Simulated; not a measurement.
# O4C4H2Li2, r2SCAN: a self-consistent calculation at fixed positions

Program: an electronic-structure code (development build), plane waves with its own PAW datasets. The cell comes from a database entry, at a slightly scaled volume.

## Input

Lengths are in Å, energies in eV and positions fractional. Keys for the starting density, mixing and convergence are left out.

```yaml
crystal:
  lattice:
    - [3.326411, 0.0, 0.0]
    - [0.963934, 4.815286, 0.0]
    - [0.439072, 1.64887, 7.246798]
  atoms:
    - { symbol: O, position: [0.89721, 0.81525, 0.71909] }
    - { symbol: O, position: [0.10279, 0.18475, 0.28091] }
    - { symbol: O, position: [0.59625, 0.27147, 0.64509] }
    - { symbol: O, position: [0.40375, 0.72853, 0.35491] }
    - { symbol: C, position: [0.7996, 0.06094, 0.75257] }
    - { symbol: C, position: [0.2004, 0.93906, 0.24743] }
    - { symbol: C, position: [0.9194, 0.10644, 0.93227] }
    - { symbol: C, position: [0.0806, 0.89356, 0.06773] }
    - { symbol: H, position: [0.860289, 0.321404, 0.94742] }
    - { symbol: H, position: [0.139711, 0.678596, 0.05258] }
    - { symbol: Li, position: [0.4499, 0.6788, 0.6228] }
    - { symbol: Li, position: [0.5501, 0.3212, 0.3772] }
kpoints:
  mp_grid: { grid: [6, 4, 3], shift: [0.5, 0.5, 0.0] }
magnetization:
  spin_polarized: false
scf:
  occupations: { method: fermi_dirac, width: 0.0107 }
  lower_state_search: "off"
hamiltonian:
  pseudopotentials: { kind: paw }
  xc: r2scan
basis:
  ecutwfc: 500
```

## Result

- Free energy: -3726.1205 eV per cell, -310.5100 eV per atom (its zero depends on the PAW datasets)
- Energy extrapolated to zero smearing: -3726.1205 eV per cell
- Valence electrons: 48
- k-points at the start of the run: 36
- Spin: not polarised

Electrons near each atom are the smooth valence density's integral over a sphere (radii in Å: O 0.95, C 1.06, H 0.66, Li 1.40). The spheres may overlap, only waves up to 11 Å⁻¹ are summed, and the values aren't ionic charges.

| Atom | Electrons |
|---|---|
| O 1 | 6.01 |
| O 2 | 6.01 |
| O 3 | 6.02 |
| O 4 | 6.02 |
| C 5 | 5.63 |
| C 6 | 5.63 |
| C 7 | 4.70 |
| C 8 | 4.70 |
| H 9 | 0.90 |
| H 10 | 0.90 |
| Li 11 | 3.51 |
| Li 12 | 3.51 |

Long-wave Fourier components of the smooth valence density, as its integral over the cell times exp(-iG·r), in electrons:

| h k l | d, Å | Re | Im |
|---|---|---|---|
| 0 0 1 | 7.247 | -4.63 | 0.00 |
| 0 1 0 | 4.695 | 10.6 | 0.00 |
| 0 1 1 | 4.412 | 5.45 | 0.00 |
| 0 0 2 | 3.623 | -11.7 | 0.00 |
| 0 1 -1 | 3.593 | 4.92 | 0.00 |
| 1 0 0 | 3.261 | 2.83 | 0.00 |
| 0 1 2 | 3.237 | -4.09 | 0.00 |
| 1 0 1 | 2.991 | -3.42 | 0.00 |
| 1 0 -1 | 2.958 | 23.8 | 0.00 |
| 1 1 0 | 2.951 | 14.2 | 0.00 |
| 1 1 1 | 2.892 | -14.5 | 0.00 |
| 0 1 -2 | 2.603 | -4.82 | 0.00 |
| 1 1 -1 | 2.598 | 12.3 | 0.00 |
| 1 1 2 | 2.482 | 8.04 | 0.00 |

This state isn't known to be the ground state.
